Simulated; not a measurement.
# Ba2AgWO6, a composed functional: a self-consistent calculation at fixed positions

Program: an electronic-structure code (development build), plane waves with its own PAW datasets. The cell is a known structure type with other elements put in, then strained and with its atoms displaced. It was generated, and needn't be a real material.

## Input

Lengths are in Å, energies in eV and positions fractional. Keys for the starting density, mixing and convergence are left out.

```yaml
crystal:
  lattice:
    - [0.043262, 5.83867, 0.142244]
    - [5.587736, 0.043262, -0.01691]
    - [2.828622, 2.830576, -4.323914]
  atoms:
    - { symbol: Ba, position: [0.733045, 0.257786, 0.4919] }
    - { symbol: Ba, position: [0.265449, 0.734983, 0.493625] }
    - { symbol: Ag, position: [0.001516, 0.997079, 0.006636] }
    - { symbol: W, position: [0.478541, 0.485784, 0.010556] }
    - { symbol: O, position: [0.231154, 0.269385, 0.998159] }
    - { symbol: O, position: [0.285879, 0.764671, 0.99074] }
    - { symbol: O, position: [0.765725, 0.728541, 0.008817] }
    - { symbol: O, position: [0.728204, 0.237862, 0.993003] }
    - { symbol: O, position: [0.279241, 0.296163, 0.435224] }
    - { symbol: O, position: [0.722003, 0.723358, 0.558389] }
kpoints:
  mp_grid: { grid: [2, 2, 3], shift: [0, 0, 0] }
magnetization:
  spin_polarized: false
scf:
  occupations: { method: fermi_dirac }
hamiltonian:
  pseudopotentials: { kind: paw }
  xc:
    exchange: pbe
    correlation: pbe
    exx: { coeff: 0.353, omega: 0.148 }
basis:
  ecutwfc: 420
```

## Result

The hybrid ran on the mesh above. Its free energy and density were then corrected to a 4×4×4 mesh, by adding the change that a PBE run showed between the two meshes.

- Free energy: -33301.4191 eV per cell, -3330.1419 eV per atom (its zero depends on the PAW datasets)
- Valence electrons: 89
- k-points at the start of the run: 8
- Spin: not polarised

Electrons near each atom are the smooth valence density's integral over a sphere (radii in Å: Ba 1.40, Ag 1.40, W 1.40, O 0.95). The spheres may overlap, only waves up to 11 Å⁻¹ are summed, and the values aren't ionic charges.

| Atom | Electrons |
|---|---|
| Ba 1 | 7.36 |
| Ba 2 | 7.36 |
| Ag 3 | 18.41 |
| W 4 | 13.07 |
| O 5 | 5.77 |
| O 6 | 5.78 |
| O 7 | 5.69 |
| O 8 | 5.73 |
| O 9 | 5.79 |
| O 10 | 5.73 |

Long-wave Fourier components of the smooth valence density, as its integral over the cell times exp(-iG·r), in electrons:

| h k l | d, Å | Re | Im |
|---|---|---|---|
| 1 0 0 | 4.971 | 1.64 | -1.28 |
| 1 0 1 | 4.748 | 4.39 | -1.46 |
| 0 1 1 | 4.726 | 4.55 | -0.42 |
| 0 1 0 | 4.697 | 1.86 | -0.39 |
| 0 0 1 | 4.383 | 25.0 | -1.67 |
| 1 1 1 | 4.066 | 23.5 | -0.24 |
| 1 -1 0 | 4.004 | 23.8 | 1.19 |
| 1 1 0 | 3.026 | 17.7 | 1.83 |
| 1 -1 -1 | 3.015 | 17.7 | 1.22 |
| 1 1 2 | 2.938 | 17.0 | 1.39 |
| 2 0 1 | 2.916 | 17.4 | 1.44 |
| 1 -1 1 | 2.901 | 16.9 | -1.74 |
| 0 2 1 | 2.794 | 16.0 | 0.08 |
| 1 0 -1 | 2.666 | 9.58 | -0.87 |

This state isn't known to be the ground state.
